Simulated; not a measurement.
# B3N5LiSr4, PBE: a self-consistent calculation at fixed positions

Program: an electronic-structure code (development build), plane waves with its own PAW datasets. The cell is a crystal's, with a point defect. It was generated, and needn't be a real material.

## Input

Lengths are in Å, energies in eV and positions fractional. Keys for the starting density, mixing and convergence are left out.

```yaml
crystal:
  lattice:
    - [-3.66615, 3.574592, 3.618629]
    - [3.584926, -3.536521, 3.499334]
    - [3.687892, 3.558264, -3.580558]
  atoms:
    - { symbol: B, position: [0.99774, 0.501604, 0.498171] }
    - { symbol: B, position: [0.498678, 0.999731, 0.500605] }
    - { symbol: B, position: [0.499081, 0.498834, 0.99956] }
    - { symbol: "N", position: [0.999032, 0.320028, 0.329425] }
    - { symbol: "N", position: [0.000938, 0.687501, 0.6832] }
    - { symbol: "N", position: [0.684159, 0.996655, 0.68041] }
    - { symbol: "N", position: [0.324619, 0.316041, 0.993403] }
    - { symbol: "N", position: [0.67688, 0.677528, 0.992314] }
    - { symbol: Li, position: [0.997011, 0.001135, 0.998564] }
    - { symbol: Sr, position: [0.486474, 0.493866, 0.496393] }
    - { symbol: Sr, position: [0.492462, 0.99839, 0.996239] }
    - { symbol: Sr, position: [0.994304, 0.990669, 0.493266] }
    - { symbol: Sr, position: [0.001919, 0.505863, 0.006838] }
kpoints:
  mp_grid: { grid: [4, 4, 4], shift: [0.5, 0.0, 0.5] }
magnetization:
  spin_polarized: false
scf:
  occupations: { method: fermi_dirac }
  lower_state_search: "off"
hamiltonian:
  pseudopotentials: { kind: paw }
  xc: pbe
basis:
  ecutwfc: 420
```

## Result

- Free energy: -16779.4735 eV per cell, -1290.7287 eV per atom (its zero depends on the PAW datasets)
- Energy extrapolated to zero smearing: -16779.4007 eV per cell
- Valence electrons: 77
- k-points at the start of the run: 32
- Spin: not polarised

Electrons near each atom are the smooth valence density's integral over a sphere (radii in Å: B 1.15, N 1.02, Li 1.40, Sr 1.40). The spheres may overlap, only waves up to 11 Å⁻¹ are summed, and the values aren't ionic charges.

| Atom | Electrons |
|---|---|
| B 1 | 4.72 |
| B 2 | 3.54 |
| B 3 | 5.01 |
| N 4 | 5.23 |
| N 5 | 5.15 |
| N 6 | 5.12 |
| N 7 | 5.26 |
| N 8 | 5.20 |
| Li 9 | 2.91 |
| Sr 10 | 8.19 |
| Sr 11 | 8.20 |
| Sr 12 | 8.21 |
| Sr 13 | 8.18 |

Long-wave Fourier components of the smooth valence density, as its integral over the cell times exp(-iG·r), in electrons:

| h k l | d, Å | Re | Im |
|---|---|---|---|
| 1 0 -1 | 5.144 | -3.27 | 0.53 |
| 0 0 1 | 5.108 | 3.24 | 4.06 |
| 1 -1 0 | 5.076 | 3.75 | 3.53 |
| 1 0 0 | 5.065 | 3.30 | 3.39 |
| 0 1 0 | 5.029 | -2.58 | 0.61 |
| 0 1 -1 | 5.011 | 3.52 | -4.09 |
| 1 -1 -1 | 3.636 | -8.83 | -1.23 |
| 1 -1 1 | 3.566 | -1.90 | -3.22 |
| 1 1 -1 | 3.558 | -8.52 | -0.71 |
| 1 0 -2 | 2.971 | -8.51 | -3.25 |
| 2 -1 -1 | 2.970 | -8.64 | 3.89 |
| 2 0 -1 | 2.946 | -8.27 | 2.90 |
| 0 1 1 | 2.937 | -8.51 | 3.48 |
| 2 -1 0 | 2.936 | -8.04 | -2.39 |

This state isn't known to be the ground state.
